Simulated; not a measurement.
# RbTaO3, PBE: a self-consistent calculation at fixed positions

Program: an electronic-structure code (development build), plane waves with its own PAW datasets. The cell is a known structure type with other elements put in, then strained and with its atoms displaced. It was generated, and needn't be a real material.

## Input

Lengths are in Å, energies in eV and positions fractional. Keys for the starting density, mixing and convergence are left out.

```yaml
crystal:
  lattice:
    - [4.044727, 0.006757, 0.032587]
    - [0.006757, 4.194518, -0.020604]
    - [0.032587, -0.020604, 4.041273]
  atoms:
    - { symbol: Rb, position: [0.014444, 0.001637, 0.987639] }
    - { symbol: Ta, position: [0.509695, 0.491728, 0.491092] }
    - { symbol: O, position: [0.498454, 0.503392, 0.019365] }
    - { symbol: O, position: [0.015152, 0.518444, 0.48274] }
    - { symbol: O, position: [0.480272, 0.039403, 0.493188] }
kpoints:
  mp_grid: { grid: [5, 4, 5], shift: [0.0, 0.0, 0.0] }
magnetization:
  spin_polarized: false
scf:
  occupations: { method: fermi_dirac }
  lower_state_search: "off"
hamiltonian:
  pseudopotentials: { kind: paw }
  xc: pbe
basis:
  ecutwfc: 420
```

## Result

- Free energy: -14907.1196 eV per cell, -2981.4239 eV per atom (its zero depends on the PAW datasets)
- Energy extrapolated to zero smearing: -14907.1196 eV per cell
- Valence electrons: 40
- k-points at the start of the run: 51
- Spin: not polarised

Electrons near each atom are the smooth valence density's integral over a sphere (radii in Å: Rb 1.40, Ta 1.40, O 0.95). The spheres may overlap, only waves up to 11 Å⁻¹ are summed, and the values aren't ionic charges.

| Atom | Electrons |
|---|---|
| Rb 1 | 7.57 |
| Ta 2 | 11.69 |
| O 3 | 5.77 |
| O 4 | 5.75 |
| O 5 | 5.73 |

Long-wave Fourier components of the smooth valence density, as the integral over the cell of the density times exp(-iG·r), in electrons:

| h k l | d, Å | Re | Im |
|---|---|---|---|
| 0 1 0 | 4.194 | -8.10 | -1.13 |
| 1 0 0 | 4.044 | -7.84 | -1.20 |
| 0 0 1 | 4.041 | -7.87 | -1.48 |
| 0 1 -1 | 2.925 | 5.88 | -0.52 |
| 1 1 0 | 2.916 | 5.88 | 1.03 |
| 1 -1 0 | 2.906 | 5.99 | -2.63 |
| 0 1 1 | 2.896 | 5.81 | 2.50 |
| 1 0 1 | 2.882 | 5.61 | 1.12 |
| 1 0 -1 | 2.836 | 5.51 | -0.71 |
| 1 -1 1 | 2.381 | 8.99 | 1.92 |
| 1 1 1 | 2.370 | 9.23 | -1.53 |
| 1 1 -1 | 2.360 | 8.96 | -1.58 |
| 1 -1 -1 | 2.339 | 8.92 | 1.83 |
| 0 2 0 | 2.097 | 15.2 | -2.12 |

This state isn't known to be the ground state.
